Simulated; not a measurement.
# Te2O8Cd2, PBE: a self-consistent calculation at fixed positions

Program: an electronic-structure code (development build), plane waves with its own PAW datasets. The cell is a known structure type with other elements put in, at an estimated volume. It was generated, and needn't be a real material.

## Input

Lengths are in Å, energies in eV and positions fractional. Keys for the starting density, mixing and convergence are left out.

```yaml
crystal:
  lattice:
    - [5.45334, 0.0, 0.0]
    - [-0.141082, 5.535309, 0.0]
    - [0.0, 0.0, 6.381268]
  atoms:
    - { symbol: Te, position: [0.0, 0.25, 0.1784] }
    - { symbol: Te, position: [0.0, 0.75, 0.8216] }
    - { symbol: O, position: [0.2037, 0.4474, 0.9033] }
    - { symbol: O, position: [0.7963, 0.0526, 0.9033] }
    - { symbol: O, position: [0.7963, 0.5526, 0.0967] }
    - { symbol: O, position: [0.2037, 0.9474, 0.0967] }
    - { symbol: O, position: [0.2429, 0.3874, 0.3719] }
    - { symbol: O, position: [0.7571, 0.1126, 0.3719] }
    - { symbol: O, position: [0.7571, 0.6126, 0.6281] }
    - { symbol: O, position: [0.2429, 0.8874, 0.6281] }
    - { symbol: Cd, position: [0.5, 0.75, 0.3018] }
    - { symbol: Cd, position: [0.5, 0.25, 0.6982] }
kpoints:
  mp_grid: { grid: [4, 3, 3], shift: [0.5, 0.5, 0.5] }
magnetization:
  spin_polarized: false
scf:
  occupations: { method: gaussian, width: 0.0471 }
  lower_state_search: "off"
hamiltonian:
  pseudopotentials: { kind: paw }
  xc: pbe
basis:
  ecutwfc: 420
```

## Result

- Free energy: -34998.0050 eV per cell, -2916.5004 eV per atom (its zero depends on the PAW datasets)
- Energy extrapolated to zero smearing: -34998.0050 eV per cell
- Valence electrons: 120
- k-points at the start of the run: 12
- Spin: not polarised

Electrons near each atom are the smooth valence density's integral over a sphere (radii in Å: Te 1.40, O 0.95, Cd 1.40). The spheres may overlap, only waves up to 11 Å⁻¹ are summed, and the values aren't ionic charges.

| Atom | Electrons |
|---|---|
| Te 1 | 14.26 |
| Te 2 | 14.26 |
| O 3 | 5.54 |
| O 4 | 5.54 |
| O 5 | 5.54 |
| O 6 | 5.54 |
| O 7 | 5.57 |
| O 8 | 5.57 |
| O 9 | 5.57 |
| O 10 | 5.57 |
| Cd 11 | 18.38 |
| Cd 12 | 18.38 |

Long-wave Fourier components of the smooth valence density, as its integral over the cell times exp(-iG·r), in electrons:

| h k l | d, Å | Re | Im |
|---|---|---|---|
| 0 0 1 | 6.381 | 3.14 | 0.00 |
| 1 0 0 | 5.452 | -1.38 | 0.00 |
| 0 1 1 | 4.181 | 3.62 | 0.00 |
| 0 1 -1 | 4.181 | -3.62 | 0.00 |
| 1 0 1 | 4.145 | 24.0 | 0.00 |
| 1 0 -1 | 4.145 | 24.0 | 0.00 |
| 1 -1 1 | 3.349 | 44.9 | 0.00 |
| 1 -1 -1 | 3.349 | -44.9 | 0.00 |
| 1 1 1 | 3.287 | -43.0 | 0.00 |
| 1 1 -1 | 3.287 | 43.0 | 0.00 |
| 0 0 2 | 3.191 | -28.5 | 0.00 |
| 0 2 0 | 2.768 | -26.6 | 0.00 |
| 0 1 2 | 2.764 | -12.7 | 0.00 |
| 0 1 -2 | 2.764 | 12.7 | 0.00 |

This state isn't known to be the ground state.
